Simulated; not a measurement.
# H3CaNi, r2SCAN: a self-consistent calculation at fixed positions

Program: an electronic-structure code (development build), plane waves with its own PAW datasets. The cell is disordered. It was generated, and needn't be a real material.

## Input

Lengths are in Å, energies in eV and positions fractional. Keys for the starting density, mixing and convergence are left out.

```yaml
crystal:
  lattice:
    - [3.623035, 0.647885, -0.16431]
    - [-0.196117, 3.767535, 0.419881]
    - [0.031428, -0.12141, 3.614285]
  atoms:
    - { symbol: H, position: [0.744026, 0.907807, 0.65955] }
    - { symbol: H, position: [0.714912, 0.504016, 0.315153] }
    - { symbol: H, position: [0.539861, 0.79318, 0.433526] }
    - { symbol: Ca, position: [0.245094, 0.365358, 0.628235] }
    - { symbol: Ni, position: [0.810167, 0.047009, 0.13255] }
kpoints:
  mp_grid: { grid: [5, 5, 5], shift: [0.0, 0.0, 0.5] }
magnetization:
  spin_polarized: false
scf:
  occupations: { method: gaussian, width: 0.0394 }
  lower_state_search: "off"
hamiltonian:
  pseudopotentials: { kind: paw }
  xc: r2scan
basis:
  ecutwfc: 500
```

## Result

- Free energy: -7713.8240 eV per cell, -1542.7648 eV per atom (its zero depends on the PAW datasets)
- Energy extrapolated to zero smearing: -7713.8232 eV per cell
- Valence electrons: 31
- k-points at the start of the run: 63
- Spin: not polarised

Electrons near each atom are the smooth valence density's integral over a sphere (radii in Å: H 0.66, Ca 1.40, Ni 1.38). The spheres may overlap, only waves up to 11 Å⁻¹ are summed, and the values aren't ionic charges.

| Atom | Electrons |
|---|---|
| H 1 | 0.64 |
| H 2 | 0.64 |
| H 3 | 0.65 |
| Ca 4 | 8.57 |
| Ni 5 | 17.61 |

Long-wave Fourier components of the smooth valence density, as its integral over the cell times exp(-iG·r), in electrons:

| h k l | d, Å | Re | Im |
|---|---|---|---|
| 0 1 0 | 3.756 | 10.0 | -8.28 |
| 1 0 0 | 3.653 | 4.76 | 8.95 |
| 0 0 1 | 3.601 | 4.12 | -6.67 |
| 1 1 0 | 2.796 | 3.68 | 12.9 |
| 0 1 1 | 2.713 | 10.5 | -11.3 |
| 1 0 -1 | 2.633 | -8.77 | 13.8 |
| 1 0 1 | 2.501 | 15.5 | 7.48 |
| 0 1 -1 | 2.499 | 10.1 | 9.45 |
| 1 -1 0 | 2.472 | 4.73 | 15.9 |
| 1 1 1 | 2.232 | 11.0 | -3.33 |
| 1 1 -1 | 2.185 | 3.59 | 12.1 |
| 1 -1 -1 | 2.128 | -7.11 | 3.55 |
| 1 -1 1 | 1.958 | 4.01 | 6.20 |
| 0 2 0 | 1.878 | 8.13 | -1.79 |

This state isn't known to be the ground state.
